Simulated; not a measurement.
# Lu2Cr2O8, a composed functional: a self-consistent calculation at fixed positions

Program: an electronic-structure code (development build), plane waves with its own PAW datasets. The cell is a slab in vacuum. It was generated, and needn't be a real material.

## Input

Lengths are in Å, energies in eV and positions fractional. Keys for the starting density, mixing and convergence are left out.

```yaml
crystal:
  lattice:
    - [5.807841, 0.0, 0.0]
    - [-1.962423, -5.752749, 0.0]
    - [0.0, 0.0, 20.25311339]
  atoms:
    - { symbol: Lu, position: [0.359972, 0.658189, 0.58031144] }
    - { symbol: Lu, position: [0.556877, 0.428357, 0.41968856] }
    - { symbol: Cr, position: [0.14757, 0.833058, 0.46015257] }
    - { symbol: Cr, position: [0.731408, 0.227567, 0.5204986] }
    - { symbol: O, position: [0.264984, 0.088172, 0.42692281] }
    - { symbol: O, position: [0.82009, 0.197151, 0.44766368] }
    - { symbol: O, position: [0.885254, 0.721004, 0.43131862] }
    - { symbol: O, position: [0.57465, 0.408419, 0.53129702] }
    - { symbol: O, position: [0.654196, 0.96727, 0.56092611] }
    - { symbol: O, position: [0.313326, 0.643723, 0.46810323] }
    - { symbol: O, position: [0.020244, 0.311091, 0.55653818] }
    - { symbol: O, position: [0.122041, 0.845882, 0.54396125] }
kpoints:
  mp_grid: { grid: [4, 3, 1], shift: [0.5, 0.5, 0.0] }
magnetization:
  spin_polarized: false
scf:
  occupations: { method: fermi_dirac }
  lower_state_search: "off"
hamiltonian:
  pseudopotentials: { kind: paw }
  xc: { exchange: { rpw86: 0.52, b88: 0.48 }, correlation: vwn5 }
efield:
  axis: 3
  dipole_correction: true
basis:
  ecutwfc: 420
```

## Result

- Free energy: -41213.3995 eV per cell, -3434.4500 eV per atom (its zero depends on the PAW datasets)
- Energy extrapolated to zero smearing: -41213.2287 eV per cell
- Valence electrons: 126
- k-points at the start of the run: 6
- Spin: not polarised

Electrons near each atom are the smooth valence density's integral over a sphere (radii in Å: Lu 1.40, Cr 1.40, O 0.95). The spheres may overlap, only waves up to 11 Å⁻¹ are summed, and the values aren't ionic charges.

| Atom | Electrons |
|---|---|
| Lu 1 | 22.88 |
| Lu 2 | 22.88 |
| Cr 3 | 16.76 |
| Cr 4 | 16.53 |
| O 5 | 5.80 |
| O 6 | 5.75 |
| O 7 | 5.88 |
| O 8 | 5.80 |
| O 9 | 5.74 |
| O 10 | 5.74 |
| O 11 | 5.62 |
| O 12 | 5.70 |

Long-wave Fourier components of the smooth valence density, as its integral over the cell times exp(-iG·r), in electrons:

| h k l | d, Å | Re | Im |
|---|---|---|---|
| 0 0 1 | 20.253 | -115 | -2.79 |
| 0 0 2 | 10.127 | 87.0 | 4.71 |
| 0 0 3 | 6.751 | -48.1 | -5.23 |
| 0 1 0 | 5.753 | -19.5 | 6.40 |
| 0 1 1 | 5.534 | 8.25 | -3.10 |
| 0 1 -1 | 5.534 | 24.7 | -7.30 |
| 1 0 0 | 5.497 | -22.5 | -6.15 |
| 1 0 1 | 5.305 | 25.5 | 5.11 |
| 1 0 -1 | 5.305 | 12.7 | 4.76 |
| 0 0 4 | 5.063 | 8.49 | 4.22 |
| 0 1 2 | 5.002 | 4.71 | -1.53 |
| 0 1 -2 | 5.002 | -21.7 | 5.45 |
| 1 0 2 | 4.831 | -20.0 | -1.65 |
| 1 0 -2 | 4.831 | 0.36 | -1.75 |

This state isn't known to be the ground state.
